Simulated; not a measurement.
# O4Rb2Sm2, r2SCAN: a self-consistent calculation at fixed positions

Program: an electronic-structure code (development build), plane waves with its own PAW datasets. The cell is disordered. It was generated, and needn't be a real material.

## Input

Lengths are in Å, energies in eV and positions fractional. Keys for the starting density, mixing and convergence are left out.

```yaml
crystal:
  lattice:
    - [4.785084, 0.772949, 0.73393]
    - [0.538157, 5.451666, 0.369765]
    - [-0.033538, -0.039262, 5.752159]
  atoms:
    - { symbol: O, position: [0.006465, 0.474094, 0.721318] }
    - { symbol: O, position: [0.042403, 0.678354, 0.474562] }
    - { symbol: O, position: [0.262354, 0.511703, 0.20073] }
    - { symbol: O, position: [0.128929, 0.582552, 0.95307] }
    - { symbol: Rb, position: [0.443383, 0.909333, 0.98321] }
    - { symbol: Rb, position: [0.518518, 0.458935, 0.595045] }
    - { symbol: Sm, position: [0.814506, 0.2948, 0.070369] }
    - { symbol: Sm, position: [0.145948, 0.072714, 0.509084] }
kpoints:
  mp_grid: { grid: [4, 4, 3], shift: [0.5, 0.0, 0.0] }
magnetization:
  spin_polarized: false
scf:
  occupations: { method: fermi_dirac }
  lower_state_search: standard
hamiltonian:
  pseudopotentials: { kind: paw }
  xc: r2scan
basis:
  ecutwfc: 500
```

## Result

- Free energy: -25326.5459 eV per cell, -3165.8182 eV per atom (its zero depends on the PAW datasets)
- Energy extrapolated to zero smearing: -25326.4004 eV per cell
- Valence electrons: 74
- k-points at the start of the run: 24
- Spin: not polarised

Electrons near each atom are the smooth valence density's integral over a sphere (radii in Å: O 0.95, Rb 1.40, Sm 1.40). The spheres may overlap, only waves up to 11 Å⁻¹ are summed, and the values aren't ionic charges.

| Atom | Electrons |
|---|---|
| O 1 | 5.62 |
| O 2 | 5.49 |
| O 3 | 5.53 |
| O 4 | 5.55 |
| Rb 5 | 7.58 |
| Rb 6 | 7.67 |
| Sm 7 | 13.86 |
| Sm 8 | 13.86 |

Long-wave Fourier components of the smooth valence density, as its integral over the cell times exp(-iG·r), in electrons:

| h k l | d, Å | Re | Im |
|---|---|---|---|
| 0 0 1 | 5.692 | 0.26 | 0.73 |
| 0 1 0 | 5.297 | -11.1 | -8.65 |
| 1 0 0 | 4.689 | 14.0 | -10.7 |
| 1 1 0 | 4.068 | 6.53 | -6.93 |
| 0 1 1 | 3.924 | -8.64 | -4.15 |
| 1 0 1 | 3.879 | -5.02 | 11.9 |
| 0 1 -1 | 3.833 | -3.64 | -0.72 |
| 1 1 1 | 3.539 | 1.39 | -5.58 |
| 1 0 -1 | 3.405 | -5.91 | 9.30 |
| 1 -1 0 | 3.134 | -12.6 | -0.21 |
| 1 1 -1 | 3.119 | -3.20 | 6.90 |
| 0 0 2 | 2.846 | 18.6 | -10.3 |
| 1 -1 1 | 2.836 | -18.3 | 12.7 |
| 1 -1 -1 | 2.663 | -23.7 | 10.8 |

This state isn't known to be the ground state.
